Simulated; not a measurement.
# Mg4Pt2Si2, PBEsol: a self-consistent calculation at fixed positions

Program: an electronic-structure code (development build), plane waves with its own PAW datasets. The cell is strained, with displaced atoms. It was generated, and needn't be a real material.

## Input

Lengths are in Å, energies in eV and positions fractional. Keys for the starting density, mixing and convergence are left out.

```yaml
crystal:
  lattice:
    - [2.145578, 3.760324, -0.009658]
    - [-2.174135, 3.776811, -0.014749]
    - [0.010222, -0.028296, 8.696918]
  atoms:
    - { symbol: Mg, position: [0.386896, 0.317851, 0.578257] }
    - { symbol: Mg, position: [0.696696, 0.677644, 0.077701] }
    - { symbol: Mg, position: [0.316654, 0.340126, 0.91943] }
    - { symbol: Mg, position: [0.703411, 0.672413, 0.419273] }
    - { symbol: Pt, position: [0.336898, 0.323287, 0.244668] }
    - { symbol: Pt, position: [0.683047, 0.671653, 0.746922] }
    - { symbol: Si, position: [0.039658, 0.003037, 0.264857] }
    - { symbol: Si, position: [0.988391, 0.028672, 0.747054] }
kpoints:
  mp_grid: { grid: [5, 5, 2], shift: [0.5, 0.5, 0.5] }
magnetization:
  spin_polarized: false
scf:
  occupations: { method: fermi_dirac, width: 0.0495 }
  lower_state_search: "off"
hamiltonian:
  pseudopotentials: { kind: paw }
  xc: pbesol
basis:
  ecutwfc: 420
```

## Result

- Free energy: -33663.5053 eV per cell, -4207.9382 eV per atom (its zero depends on the PAW datasets)
- Energy extrapolated to zero smearing: -33663.4965 eV per cell
- Valence electrons: 84
- k-points at the start of the run: 25
- Spin: not polarised

Electrons near each atom are the smooth valence density's integral over a sphere (radii in Å: Mg 1.40, Pt 1.40, Si 1.40). The spheres may overlap, only waves up to 11 Å⁻¹ are summed, and the values aren't ionic charges.

| Atom | Electrons |
|---|---|
| Mg 1 | 9.06 |
| Mg 2 | 9.04 |
| Mg 3 | 9.06 |
| Mg 4 | 9.07 |
| Pt 5 | 17.16 |
| Pt 6 | 17.15 |
| Si 7 | 3.43 |
| Si 8 | 3.41 |

Long-wave Fourier components of the smooth valence density, as the integral over the cell of the density times exp(-iG·r), in electrons:

| h k l | d, Å | Re | Im |
|---|---|---|---|
| 0 0 1 | 8.697 | -0.12 | 0.04 |
| 0 0 2 | 4.348 | -14.6 | -0.89 |
| 1 1 0 | 3.768 | -29.0 | 2.99 |
| 0 1 0 | 3.760 | -22.9 | -0.33 |
| 1 0 0 | 3.736 | -22.4 | 3.06 |
| 1 1 -1 | 3.466 | -10.3 | -1.61 |
| 0 1 -1 | 3.458 | 7.89 | 0.61 |
| 1 1 1 | 3.450 | 6.16 | 0.83 |
| 0 1 1 | 3.445 | -9.60 | -0.48 |
| 1 0 -1 | 3.434 | 11.3 | -1.67 |
| 1 0 1 | 3.431 | -7.74 | -2.83 |
| 0 0 3 | 2.899 | -0.04 | -0.07 |
| 1 1 -2 | 2.857 | 0.68 | 2.25 |
| 0 1 -2 | 2.852 | 1.39 | 0.83 |

This state isn't known to be the ground state.
